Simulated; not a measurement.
# Ca2Au4S8, revPBE: a self-consistent calculation at fixed positions

Program: an electronic-structure code (development build), plane waves with its own PAW datasets. The cell is a slab in vacuum. It was generated, and needn't be a real material.

## Input

Lengths are in Å, energies in eV and positions fractional. Keys for the starting density, mixing and convergence are left out.

```yaml
crystal:
  lattice:
    - [6.973369, 0.0, 0.0]
    - [3.661405, 6.630487, 0.0]
    - [0.0, 0.0, 22.17789085]
  atoms:
    - { symbol: Ca, position: [0.943556, 0.726077, 0.59532517] }
    - { symbol: Ca, position: [0.904112, 0.847008, 0.38326458] }
    - { symbol: Au, position: [0.255884, 0.062475, 0.61673542] }
    - { symbol: Au, position: [0.364641, 0.315044, 0.47678423] }
    - { symbol: Au, position: [0.391059, 0.773584, 0.49109596] }
    - { symbol: Au, position: [0.916713, 0.284524, 0.48325724] }
    - { symbol: S, position: [0.267098, 0.293606, 0.57291678] }
    - { symbol: S, position: [0.222163, 0.597659, 0.47956317] }
    - { symbol: S, position: [0.164747, 0.999193, 0.41615122] }
    - { symbol: S, position: [0.840359, 0.445331, 0.3914056] }
    - { symbol: S, position: [0.49473, 0.265292, 0.38610246] }
    - { symbol: S, position: [0.605159, 0.929949, 0.49177787] }
    - { symbol: S, position: [0.630249, 0.565581, 0.5434967] }
    - { symbol: S, position: [0.887378, 0.143887, 0.55889086] }
kpoints:
  mp_grid: { grid: [3, 3, 1], shift: [0.0, 0.0, 0.0] }
magnetization:
  spin_polarized: false
scf:
  occupations: { method: fermi_dirac, width: 0.1049 }
  lower_state_search: "off"
hamiltonian:
  pseudopotentials: { kind: paw }
  xc: revpbe
efield:
  axis: 3
  dipole_correction: true
basis:
  ecutwfc: 420
```

## Result

- Free energy: -63509.3233 eV per cell, -4536.3802 eV per atom (its zero depends on the PAW datasets)
- Energy extrapolated to zero smearing: -63509.1579 eV per cell
- Valence electrons: 144
- k-points at the start of the run: 5
- Spin: not polarised

Electrons near each atom are the smooth valence density's integral over a sphere (radii in Å: Ca 1.40, Au 1.40, S 1.32). The spheres may overlap, only waves up to 11 Å⁻¹ are summed, and the values aren't ionic charges.

| Atom | Electrons |
|---|---|
| Ca 1 | 8.26 |
| Ca 2 | 8.32 |
| Au 3 | 18.03 |
| Au 4 | 18.72 |
| Au 5 | 18.55 |
| Au 6 | 18.24 |
| S 7 | 5.87 |
| S 8 | 6.55 |
| S 9 | 5.35 |
| S 10 | 5.20 |
| S 11 | 5.36 |
| S 12 | 5.35 |
| S 13 | 5.76 |
| S 14 | 5.62 |

Long-wave Fourier components of the smooth valence density, as its integral over the cell times exp(-iG·r), in electrons:

| h k l | d, Å | Re | Im |
|---|---|---|---|
| 0 0 1 | 22.178 | -128 | 0.44 |
| 0 0 2 | 11.089 | 88.3 | 0.47 |
| 0 0 3 | 7.393 | -43.7 | -3.59 |
| 0 1 0 | 6.630 | 8.63 | -15.7 |
| 0 1 1 | 6.353 | -3.95 | 22.5 |
| 0 1 -1 | 6.353 | -4.75 | 6.03 |
| 1 1 0 | 6.238 | -3.48 | -17.7 |
| 1 0 0 | 6.104 | 1.16 | -24.1 |
| 1 1 1 | 6.005 | 11.8 | 8.97 |
| 1 1 -1 | 6.005 | -9.60 | 23.8 |
| 1 0 1 | 5.886 | 12.3 | 22.0 |
| 1 0 -1 | 5.886 | -9.67 | 20.5 |
| 0 1 2 | 5.691 | -5.44 | -22.5 |
| 0 1 -2 | 5.691 | -6.45 | 0.96 |

This state isn't known to be the ground state.
